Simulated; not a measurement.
# Ru2Ti2O6, PBE: a self-consistent calculation at fixed positions

Program: an electronic-structure code (development build), plane waves with its own PAW datasets. The cell is a known structure type with other elements put in, then strained and with its atoms displaced. It was generated, and needn't be a real material.

## Input

Lengths are in Å, energies in eV and positions fractional. Keys for the starting density, mixing and convergence are left out.

```yaml
crystal:
  lattice:
    - [2.485753, -1.703179, -4.314391]
    - [0.002579, 2.911577, -4.286596]
    - [3.02083, 1.55108, 4.207126]
  atoms:
    - { symbol: Ru, position: [0.373201, 0.321951, 0.084394] }
    - { symbol: Ru, position: [0.647647, 0.632206, 0.910197] }
    - { symbol: Ti, position: [0.150051, 0.133785, 0.451838] }
    - { symbol: Ti, position: [0.842187, 0.87267, 0.580726] }
    - { symbol: O, position: [0.533354, 0.963524, 0.764571] }
    - { symbol: O, position: [0.258547, 0.597853, 0.768153] }
    - { symbol: O, position: [0.953828, 0.218211, 0.748331] }
    - { symbol: O, position: [0.437973, 0.017128, 0.228866] }
    - { symbol: O, position: [0.740917, 0.45395, 0.26829] }
    - { symbol: O, position: [0.063401, 0.755075, 0.275321] }
kpoints:
  mp_grid: { grid: [4, 4, 4], shift: [0.5, 0.0, 0.0] }
magnetization:
  spin_polarized: false
scf:
  occupations: { method: fermi_dirac }
  lower_state_search: "off"
hamiltonian:
  pseudopotentials: { kind: paw }
  xc: pbe
basis:
  ecutwfc: 420
```

## Result

- Free energy: -20162.4965 eV per cell, -2016.2497 eV per atom (its zero depends on the PAW datasets)
- Energy extrapolated to zero smearing: -20162.3967 eV per cell
- Valence electrons: 92
- k-points at the start of the run: 32
- Spin: not polarised

Electrons near each atom are the smooth valence density's integral over a sphere (radii in Å: Ru 1.40, Ti 1.40, O 0.95). The spheres may overlap, only waves up to 11 Å⁻¹ are summed, and the values aren't ionic charges.

| Atom | Electrons |
|---|---|
| Ru 1 | 15.55 |
| Ru 2 | 15.59 |
| Ti 3 | 11.44 |
| Ti 4 | 11.61 |
| O 5 | 5.82 |
| O 6 | 5.71 |
| O 7 | 5.80 |
| O 8 | 5.77 |
| O 9 | 5.68 |
| O 10 | 5.71 |

Long-wave Fourier components of the smooth valence density, as its integral over the cell times exp(-iG·r), in electrons:

| h k l | d, Å | Re | Im |
|---|---|---|---|
| 0 0 1 | 4.520 | 4.69 | 2.15 |
| 1 0 0 | 4.359 | -6.35 | -0.16 |
| 1 1 -1 | 4.272 | -7.62 | -1.37 |
| 0 1 0 | 4.252 | 0.86 | 0.08 |
| 1 1 0 | 3.776 | -10.1 | -2.58 |
| 0 1 -1 | 3.771 | -9.48 | -2.29 |
| 1 0 -1 | 3.747 | -12.4 | -1.08 |
| 1 0 1 | 2.753 | -26.5 | 0.82 |
| 1 1 -2 | 2.698 | -26.1 | -2.86 |
| 0 1 1 | 2.690 | -23.3 | -0.09 |
| 2 1 -1 | 2.631 | 16.8 | 0.91 |
| 1 -1 0 | 2.619 | 17.0 | -3.44 |
| 1 2 -1 | 2.591 | 19.2 | 4.47 |
| 0 1 -2 | 2.336 | 6.46 | 1.08 |

This state isn't known to be the ground state.
